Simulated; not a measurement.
# Ta2Te8, r2SCAN0: a self-consistent calculation at fixed positions

Program: an electronic-structure code (development build), plane waves with its own PAW datasets. The cell is strained, with displaced atoms. It was generated, and needn't be a real material.

## Input

Lengths are in Å, energies in eV and positions fractional. Keys for the starting density, mixing and convergence are left out.

```yaml
crystal:
  lattice:
    - [6.53251, -0.032383, 0.0676]
    - [-0.032383, 6.603666, 0.092991]
    - [0.070661, 0.097203, 6.900098]
  atoms:
    - { symbol: Ta, position: [0.003374, 0.008134, 0.229996] }
    - { symbol: Ta, position: [0.992271, 0.006629, 0.7291] }
    - { symbol: Te, position: [0.150384, 0.311368, 0.006858] }
    - { symbol: Te, position: [0.691097, 0.124416, 0.007945] }
    - { symbol: Te, position: [0.846707, 0.672929, 0.995395] }
    - { symbol: Te, position: [0.318751, 0.85803, 0.999729] }
    - { symbol: Te, position: [0.85473, 0.332493, 0.507492] }
    - { symbol: Te, position: [0.342449, 0.141921, 0.497156] }
    - { symbol: Te, position: [0.123473, 0.65116, 0.507469] }
    - { symbol: Te, position: [0.647615, 0.875997, 0.499363] }
kpoints:
  mp_grid: { grid: [2, 2, 2], shift: [0, 0, 0] }
magnetization:
  spin_polarized: false
scf:
  occupations: { method: fermi_dirac, width: 0.0169 }
hamiltonian:
  pseudopotentials: { kind: paw }
  xc: r2scan0
basis:
  ecutwfc: 500
```

## Result

The hybrid ran on the mesh above. Its free energy and density were then corrected to a 3×3×3 mesh, by adding the change that an r2SCAN run showed between the two meshes.

- Free energy: -75840.2374 eV per cell, -7584.0237 eV per atom (its zero depends on the PAW datasets)
- Valence electrons: 154
- k-points at the start of the run: 8
- Spin: not polarised

Electrons near each atom are the smooth valence density's integral over a sphere (radii in Å: Ta 1.40, Te 1.40). The spheres may overlap, only waves up to 11 Å⁻¹ are summed, and the values aren't ionic charges.

| Atom | Electrons |
|---|---|
| Ta 1 | 11.06 |
| Ta 2 | 11.00 |
| Te 3 | 14.14 |
| Te 4 | 14.17 |
| Te 5 | 14.05 |
| Te 6 | 14.10 |
| Te 7 | 14.16 |
| Te 8 | 14.16 |
| Te 9 | 14.11 |
| Te 10 | 14.15 |

Long-wave Fourier components of the smooth valence density, as the integral over the cell of the density times exp(-iG·r), in electrons:

| h k l | d, Å | Re | Im |
|---|---|---|---|
| 0 0 1 | 6.897 | -0.01 | 0.14 |
| 0 1 0 | 6.601 | 32.5 | -2.39 |
| 1 0 0 | 6.531 | 29.6 | 1.54 |
| 0 1 1 | 4.838 | 1.45 | 0.86 |
| 1 0 1 | 4.792 | 1.54 | 0.69 |
| 0 1 -1 | 4.703 | 4.35 | 3.22 |
| 1 0 -1 | 4.694 | 3.50 | -1.35 |
| 1 -1 0 | 4.667 | -11.2 | 2.74 |
| 1 1 0 | 4.619 | -12.9 | -0.34 |
| 1 1 1 | 3.901 | 3.33 | -1.99 |
| 1 -1 -1 | 3.874 | 6.90 | 1.99 |
| 1 -1 1 | 3.856 | 7.44 | 0.50 |
| 1 1 -1 | 3.778 | 3.94 | -2.91 |
| 0 0 2 | 3.449 | 68.7 | -6.70 |

This state isn't known to be the ground state.
